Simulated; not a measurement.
# B2Co6Y6, a composed functional: a self-consistent calculation at fixed positions

Program: an electronic-structure code (development build), plane waves with its own PAW datasets. The cell is a known structure type with other elements put in, at an estimated volume. It was generated, and needn't be a real material.

## Input

Lengths are in Å, energies in eV and positions fractional. Keys for the starting density, mixing and convergence are left out.

```yaml
crystal:
  lattice:
    - [3.924868, 0.0, 0.0]
    - [1.962434, -4.841436, 0.0]
    - [0.0, 0.0, -12.460354]
  atoms:
    - { symbol: B, position: [0.0, 0.0, 0.0] }
    - { symbol: B, position: [0.0, 0.0, 0.5] }
    - { symbol: Co, position: [0.6912, 0.6176, 0.75] }
    - { symbol: Co, position: [0.3088, 0.3824, 0.25] }
    - { symbol: "Y", position: [0.0017, 0.9966, 0.75] }
    - { symbol: "Y", position: [0.9983, 0.0034, 0.25] }
    - { symbol: Co, position: [0.5714, 0.8572, 0.9114] }
    - { symbol: Co, position: [0.4286, 0.1428, 0.4114] }
    - { symbol: Co, position: [0.4286, 0.1428, 0.0886] }
    - { symbol: Co, position: [0.5714, 0.8572, 0.5886] }
    - { symbol: "Y", position: [0.289, 0.422, 0.8959] }
    - { symbol: "Y", position: [0.711, 0.578, 0.3959] }
    - { symbol: "Y", position: [0.711, 0.578, 0.1041] }
    - { symbol: "Y", position: [0.289, 0.422, 0.6041] }
kpoints:
  mp_grid: { grid: [5, 4, 2], shift: [0.5, 0.0, 0.0] }
magnetization:
  spin_polarized: false
scf:
  occupations: { method: fermi_dirac }
  lower_state_search: "off"
hamiltonian:
  pseudopotentials: { kind: paw }
  xc: { exchange: r2scan, correlation: pbe }
basis:
  ecutwfc: 500
```

## Result

- Free energy: -54252.6762 eV per cell, -3875.1912 eV per atom (its zero depends on the PAW datasets)
- Energy extrapolated to zero smearing: -54252.4333 eV per cell
- Valence electrons: 174
- k-points at the start of the run: 22
- Spin: not polarised

Electrons near each atom are the smooth valence density's integral over a sphere (radii in Å: B 1.15, Co 1.39, Y 1.40). The spheres may overlap, only waves up to 11 Å⁻¹ are summed, and the values aren't ionic charges.

| Atom | Electrons |
|---|---|
| B 1 | 2.46 |
| B 2 | 2.46 |
| Co 3 | 16.97 |
| Co 4 | 16.97 |
| Y 5 | 9.02 |
| Y 6 | 9.02 |
| Co 7 | 16.89 |
| Co 8 | 16.89 |
| Co 9 | 16.89 |
| Co 10 | 16.89 |
| Y 11 | 8.99 |
| Y 12 | 8.99 |
| Y 13 | 8.99 |
| Y 14 | 8.99 |

Long-wave Fourier components of the smooth valence density, as its integral over the cell times exp(-iG·r), in electrons:

| h k l | d, Å | Re | Im |
|---|---|---|---|
| 0 0 2 | 6.230 | -7.35 | 0.00 |
| 0 1 0 | 4.841 | 7.62 | 0.00 |
| 0 1 1 | 4.513 | -36.2 | 0.00 |
| 0 1 -1 | 4.513 | 36.2 | 0.00 |
| 0 1 2 | 3.823 | 20.6 | 0.00 |
| 0 1 -2 | 3.823 | 20.6 | 0.00 |
| 1 0 0 | 3.637 | -49.6 | 0.00 |
| 1 1 0 | 3.637 | -49.6 | 0.00 |
| 1 0 1 | 3.492 | -23.2 | 0.00 |
| 1 0 -1 | 3.492 | 23.2 | 0.00 |
| 1 1 1 | 3.492 | 23.2 | 0.00 |
| 1 1 -1 | 3.492 | -23.2 | 0.00 |
| 0 1 3 | 3.152 | -13.1 | 0.00 |
| 0 1 -3 | 3.152 | 13.1 | 0.00 |

This state isn't known to be the ground state.
